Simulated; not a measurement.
# BiB2, a composed functional: a self-consistent calculation at fixed positions

Program: an electronic-structure code (development build), plane waves with its own PAW datasets. The cell is a known structure type with other elements put in, then strained and with its atoms displaced. It was generated, and needn't be a real material.

## Input

Lengths are in Å, energies in eV and positions fractional. Keys for the starting density, mixing and convergence are left out.

```yaml
crystal:
  lattice:
    - [1.668805, 2.89815, 0.041521]
    - [-1.677385, 2.903104, -0.012409]
    - [0.062781, 0.019566, 3.885992]
  atoms:
    - { symbol: Bi, position: [0.957853, 0.023868, 0.006782] }
    - { symbol: B, position: [0.390627, 0.297695, 0.53795] }
    - { symbol: B, position: [0.690167, 0.635957, 0.478498] }
kpoints:
  mp_grid: { grid: [4, 4, 3], shift: [0, 0, 0] }
magnetization:
  spin_polarized: false
scf:
  occupations: { method: gaussian, width: 0.117 }
hamiltonian:
  pseudopotentials: { kind: paw }
  xc: { exchange: pbe, correlation: pbe, exx: { coeff: 0.059 } }
basis:
  ecutwfc: 420
```

## Result

The hybrid ran on the mesh above. Its free energy and density were then corrected to a 6×6×5 mesh, by adding the change that a PBE run showed between the two meshes.

- Free energy: -12705.4871 eV per cell, -4235.1624 eV per atom (its zero depends on the PAW datasets)
- Valence electrons: 21
- k-points at the start of the run: 26
- Spin: not polarised

Electrons near each atom are the smooth valence density's integral over a sphere (radii in Å: Bi 1.40, B 1.15). The spheres may overlap, only waves up to 11 Å⁻¹ are summed, and the values aren't ionic charges.

| Atom | Electrons |
|---|---|
| Bi 1 | 12.94 |
| B 2 | 2.86 |
| B 3 | 2.85 |

Long-wave Fourier components of the smooth valence density, as its integral over the cell times exp(-iG·r), in electrons:

| h k l | d, Å | Re | Im |
|---|---|---|---|
| 0 0 1 | 3.884 | 6.17 | -0.23 |
| 0 1 0 | 2.902 | 6.23 | -1.39 |
| 1 1 0 | 2.901 | 6.43 | 0.92 |
| 1 0 0 | 2.894 | 5.81 | 2.35 |
| 1 0 1 | 2.358 | 6.84 | 0.88 |
| 0 1 -1 | 2.351 | 6.26 | -0.47 |
| 1 1 1 | 2.335 | 6.09 | 0.37 |
| 1 1 -1 | 2.313 | 6.51 | 0.88 |
| 0 1 1 | 2.300 | 6.49 | -0.88 |
| 1 0 -1 | 2.285 | 5.94 | 1.52 |
| 0 0 2 | 1.942 | 4.97 | -0.44 |
| 1 2 0 | 1.676 | 3.14 | -0.07 |
| 1 -1 0 | 1.672 | 2.89 | 1.08 |
| 2 1 0 | 1.672 | 2.91 | 1.03 |

This state isn't known to be the ground state.
